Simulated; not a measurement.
# SmIr3B2, PBE: a self-consistent calculation at fixed positions

Program: an electronic-structure code (development build), plane waves with its own PAW datasets. The cell is a known structure type with other elements put in, then strained and with its atoms displaced. It was generated, and needn't be a real material.

## Input

Lengths are in Å, energies in eV and positions fractional. Keys for the starting density, mixing and convergence are left out.

```yaml
crystal:
  lattice:
    - [5.622562, 0.039477, -0.049148]
    - [-2.777093, 4.800613, 0.023044]
    - [-0.028159, -0.001012, 3.199201]
  atoms:
    - { symbol: Sm, position: [0.003874, 0.006874, 0.056095] }
    - { symbol: Ir, position: [0.471438, 0.976709, 0.495035] }
    - { symbol: Ir, position: [0.574641, 0.587943, 0.524592] }
    - { symbol: Ir, position: [0.94252, 0.473184, 0.484511] }
    - { symbol: B, position: [0.35751, 0.658703, 0.952157] }
    - { symbol: B, position: [0.647916, 0.37664, 0.020447] }
kpoints:
  mp_grid: { grid: [4, 4, 6], shift: [0.0, 0.0, 0.5] }
magnetization:
  spin_polarized: false
scf:
  occupations: { method: fermi_dirac }
  lower_state_search: "off"
hamiltonian:
  pseudopotentials: { kind: paw }
  xc: pbe
basis:
  ecutwfc: 420
```

## Result

- Free energy: -44359.1465 eV per cell, -7393.1911 eV per atom (its zero depends on the PAW datasets)
- Energy extrapolated to zero smearing: -44358.7631 eV per cell
- Valence electrons: 73
- k-points at the start of the run: 48
- Spin: not polarised

Electrons near each atom are the smooth valence density's integral over a sphere (radii in Å: Sm 1.40, Ir 1.40, B 1.15). The spheres may overlap, only waves up to 11 Å⁻¹ are summed, and the values aren't ionic charges.

| Atom | Electrons |
|---|---|
| Sm 1 | 13.82 |
| Ir 2 | 16.13 |
| Ir 3 | 16.62 |
| Ir 4 | 16.19 |
| B 5 | 3.04 |
| B 6 | 3.14 |

Long-wave Fourier components of the smooth valence density, as its integral over the cell times exp(-iG·r), in electrons:

| h k l | d, Å | Re | Im |
|---|---|---|---|
| 1 0 0 | 4.886 | -3.31 | 8.40 |
| 1 -1 0 | 4.827 | -2.25 | -1.80 |
| 0 1 0 | 4.820 | -2.10 | 6.69 |
| 0 0 1 | 3.199 | -19.9 | -2.66 |
| 2 -1 0 | 2.811 | 2.68 | 0.61 |
| 1 1 0 | 2.807 | -1.57 | -16.5 |
| 1 -2 0 | 2.773 | 2.51 | -3.24 |
| 1 0 -1 | 2.696 | 14.2 | -1.01 |
| 1 -1 -1 | 2.685 | 16.2 | 1.52 |
| 0 1 -1 | 2.666 | 14.4 | -1.26 |
| 0 1 1 | 2.665 | 11.7 | -7.87 |
| 1 0 1 | 2.658 | 13.9 | -10.1 |
| 1 -1 1 | 2.648 | 14.5 | 1.03 |
| 2 0 0 | 2.443 | 24.0 | 1.47 |

This state isn't known to be the ground state.
